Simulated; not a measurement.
# PdPtS6, PBE with spin-orbit coupling: a self-consistent calculation at fixed positions

Program: an electronic-structure code (development build), plane waves with its own PAW datasets. The cell is a known structure type with other elements put in, at an estimated volume. It was generated, and needn't be a real material.

## Input

Lengths are in Å, energies in eV and positions fractional. Keys for the starting density, mixing and convergence are left out.

```yaml
crystal:
  lattice:
    - [5.94613, 0.0, 0.0]
    - [-2.973065, 5.149504, 0.0]
    - [0.0, -3.432999, 5.632182]
  atoms:
    - { symbol: Pd, position: [0.0, 0.0, 0.0] }
    - { symbol: Pt, position: [0.5, 0.0, 0.5] }
    - { symbol: S, position: [0.2743, 0.1651, 0.7361] }
    - { symbol: S, position: [0.571, 0.8453, 0.7361] }
    - { symbol: S, position: [0.8908, 0.4618, 0.7361] }
    - { symbol: S, position: [0.7257, 0.8349, 0.2639] }
    - { symbol: S, position: [0.429, 0.1547, 0.2639] }
    - { symbol: S, position: [0.1092, 0.5382, 0.2639] }
kpoints:
  mp_grid: { grid: [4, 4, 3], shift: [0.0, 0.0, 0.0] }
magnetization:
  noncollinear: true
  spin_orbit: true
scf:
  occupations: { method: cold, width: 0.1155 }
hamiltonian:
  pseudopotentials: { kind: paw_fr }
  xc: pbe
basis:
  ecutwfc: 420
```

## Result

- Free energy: -24941.1795 eV per cell, -3117.6474 eV per atom (its zero depends on the PAW datasets)
- Energy extrapolated to zero smearing: -24941.1844 eV per cell
- Valence electrons: 72
- k-points at the start of the run: 26
- Spin: spinor wavefunctions, with every site's spin moment under 0.01 μB

Electrons near each atom are the smooth valence density's integral over a sphere (radii in Å: Pd 1.40, Pt 1.40, S 1.32). The spheres may overlap, only waves up to 11 Å⁻¹ are summed, and the values aren't ionic charges.

| Atom | Electrons |
|---|---|
| Pd 1 | 17.06 |
| Pt 2 | 17.65 |
| S 3 | 5.15 |
| S 4 | 5.16 |
| S 5 | 5.15 |
| S 6 | 5.15 |
| S 7 | 5.16 |
| S 8 | 5.15 |

Long-wave Fourier components of the smooth valence density, as its integral over the cell times exp(-iG·r), in electrons:

| h k l | d, Å | Re | Im |
|---|---|---|---|
| 0 0 1 | 5.632 | -2.08 | 0.00 |
| 0 1 -1 | 4.926 | -1.95 | 0.00 |
| 1 0 0 | 4.926 | -1.96 | 0.00 |
| 1 -1 0 | 4.926 | -1.95 | 0.00 |
| 0 1 0 | 4.397 | 28.9 | 0.00 |
| 1 0 -1 | 4.397 | 28.9 | 0.00 |
| 1 -1 1 | 4.397 | 28.9 | 0.00 |
| 1 0 1 | 3.266 | 23.4 | 0.00 |
| 1 -1 -1 | 3.266 | 23.4 | 0.00 |
| 0 1 -2 | 3.266 | 23.4 | 0.00 |
| 1 1 -1 | 2.973 | 14.9 | 0.00 |
| 1 -2 1 | 2.973 | 14.9 | 0.00 |
| 2 -1 0 | 2.973 | 14.9 | 0.00 |
| 0 1 1 | 2.825 | 2.08 | 0.00 |

This state isn't known to be the ground state.
